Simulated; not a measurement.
# Cd8Yb4, r2SCAN: a self-consistent calculation at fixed positions

Program: an electronic-structure code (development build), plane waves with its own PAW datasets. The cell is a known structure type with other elements put in, then strained and with its atoms displaced. It was generated, and needn't be a real material.

## Input

Lengths are in Å, energies in eV and positions fractional. Keys for the starting density, mixing and convergence are left out.

```yaml
crystal:
  lattice:
    - [6.780738, -0.049305, 0.027406]
    - [-3.433068, 5.778301, -0.110829]
    - [0.044403, -0.18171, 10.759906]
  atoms:
    - { symbol: Cd, position: [0.801617, 0.599929, 0.270763] }
    - { symbol: Cd, position: [0.167898, 0.835121, 0.758515] }
    - { symbol: Cd, position: [0.341957, 0.235507, 0.213269] }
    - { symbol: Cd, position: [0.179776, 0.316646, 0.779073] }
    - { symbol: Cd, position: [0.874393, 0.139367, 0.264729] }
    - { symbol: Cd, position: [0.645087, 0.832486, 0.749886] }
    - { symbol: Yb, position: [0.302139, 0.699949, 0.057937] }
    - { symbol: Yb, position: [0.63458, 0.314329, 0.540525] }
    - { symbol: Yb, position: [0.328918, 0.699183, 0.429238] }
    - { symbol: Yb, position: [0.723974, 0.380547, 0.934921] }
    - { symbol: Cd, position: [0.971847, 0.994788, 0.973171] }
    - { symbol: Cd, position: [0.001649, 0.98213, 0.508687] }
kpoints:
  mp_grid: { grid: [3, 3, 2], shift: [0.0, 0.0, 0.5] }
magnetization:
  spin_polarized: false
scf:
  occupations: { method: gaussian, width: 0.1735 }
  lower_state_search: standard
hamiltonian:
  pseudopotentials: { kind: paw }
  xc: r2scan
basis:
  ecutwfc: 500
```

## Result

- Free energy: -121368.5299 eV per cell, -10114.0442 eV per atom (its zero depends on the PAW datasets)
- Energy extrapolated to zero smearing: -121368.4726 eV per cell
- Valence electrons: 256
- k-points at the start of the run: 9
- Spin: not polarised

Electrons near each atom are the smooth valence density's integral over a sphere (radii in Å: Cd 1.40, Yb 1.40). The spheres may overlap, only waves up to 11 Å⁻¹ are summed, and the values aren't ionic charges.

| Atom | Electrons |
|---|---|
| Cd 1 | 18.63 |
| Cd 2 | 18.61 |
| Cd 3 | 18.64 |
| Cd 4 | 18.62 |
| Cd 5 | 18.60 |
| Cd 6 | 18.59 |
| Yb 7 | 21.89 |
| Yb 8 | 21.89 |
| Yb 9 | 21.89 |
| Yb 10 | 21.89 |
| Cd 11 | 18.64 |
| Cd 12 | 18.59 |

Long-wave Fourier components of the smooth valence density, as the integral over the cell of the density times exp(-iG·r), in electrons:

| h k l | d, Å | Re | Im |
|---|---|---|---|
| 0 0 1 | 10.755 | 3.97 | 1.53 |
| 1 -1 0 | 5.878 | 10.3 | -4.15 |
| 1 0 0 | 5.804 | 15.0 | -1.89 |
| 0 1 0 | 5.751 | 7.80 | 2.52 |
| 0 0 2 | 5.378 | -6.05 | 19.2 |
| 1 -1 1 | 5.211 | -2.30 | 5.95 |
| 0 1 -1 | 5.144 | 2.87 | -14.0 |
| 1 0 -1 | 5.130 | 6.11 | -7.54 |
| 1 -1 -1 | 5.107 | 0.86 | 3.08 |
| 1 0 1 | 5.086 | 14.1 | -2.80 |
| 0 1 1 | 5.002 | -14.6 | 11.1 |
| 1 -1 2 | 4.016 | -32.4 | -14.7 |
| 0 1 -2 | 3.995 | 2.34 | 13.5 |
| 1 0 -2 | 3.965 | 6.66 | -10.1 |

This state isn't known to be the ground state.
